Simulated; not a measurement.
# SrC2H6, PBE: a self-consistent calculation at fixed positions

Program: an electronic-structure code (development build), plane waves with its own PAW datasets. The system is an isolated atom, molecule or cluster in a periodic box.

## Input

Lengths are in Å, energies in eV and positions fractional. Keys for the starting density, mixing and convergence are left out.

```yaml
crystal:
  lattice:
    - [16.093167, 0.0, 0.0]
    - [0.0, 16.093167, 0.0]
    - [0.0, 0.0, 16.093167]
  atoms:
    - { symbol: Sr, position: [0.5, 0.5, 0.5] }
    - { symbol: C, position: [0.5, 0.5, 0.655420041] }
    - { symbol: H, position: [0.5, 0.563936402, 0.677771142] }
    - { symbol: H, position: [0.444629452, 0.468031799, 0.677771142] }
    - { symbol: H, position: [0.555370548, 0.468031799, 0.677771142] }
    - { symbol: C, position: [0.5, 0.5, 0.344579959] }
    - { symbol: H, position: [0.5, 0.563936402, 0.322228858] }
    - { symbol: H, position: [0.555370548, 0.468031799, 0.322228858] }
    - { symbol: H, position: [0.444629452, 0.468031799, 0.322228858] }
kpoints:
  mp_grid: { grid: [1, 1, 1], shift: [0.0, 0.0, 0.0] }
magnetization:
  spin_polarized: false
scf:
  occupations: { method: fermi_dirac }
  lower_state_search: "off"
hamiltonian:
  pseudopotentials: { kind: paw }
  xc: pbe
basis:
  ecutwfc: 420
```

## Result

- Free energy: -4140.4174 eV per cell, -460.0464 eV per atom (its zero depends on the PAW datasets)
- Energy extrapolated to zero smearing: -4140.4091 eV per cell
- Valence electrons: 24
- k-points at the start of the run: 1
- Spin: not polarised

Electrons near each atom are the smooth valence density's integral over a sphere (radii in Å: Sr 1.40, C 1.06, H 0.66). The spheres may overlap, only waves up to 11 Å⁻¹ are summed, and the values aren't ionic charges.

| Atom | Electrons |
|---|---|
| Sr 1 | 8.04 |
| C 2 | 4.40 |
| H 3 | 0.87 |
| H 4 | 0.87 |
| H 5 | 0.87 |
| C 6 | 4.40 |
| H 7 | 0.87 |
| H 8 | 0.87 |
| H 9 | 0.87 |

Long-wave Fourier components of the smooth valence density, as its integral over the cell times exp(-iG·r), in electrons:

| h k l | d, Å | Re | Im |
|---|---|---|---|
| 0 0 1 | 16.093 | -16.3 | 0.00 |
| 0 1 0 | 16.093 | -23.3 | -0.01 |
| 1 0 0 | 16.093 | -23.3 | 0.00 |
| 0 1 1 | 11.380 | 15.8 | 0.01 |
| 0 1 -1 | 11.380 | 15.8 | 0.01 |
| 1 0 1 | 11.380 | 15.8 | 0.00 |
| 1 0 -1 | 11.380 | 15.8 | 0.00 |
| 1 1 0 | 11.380 | 22.6 | -0.03 |
| 1 -1 0 | 11.380 | 22.6 | 0.03 |
| 1 1 1 | 9.291 | -15.4 | 0.01 |
| 1 1 -1 | 9.291 | -15.4 | 0.01 |
| 1 -1 1 | 9.291 | -15.4 | -0.01 |
| 1 -1 -1 | 9.291 | -15.4 | -0.01 |
| 0 0 2 | 8.047 | 1.60 | 0.00 |

This state isn't known to be the ground state.
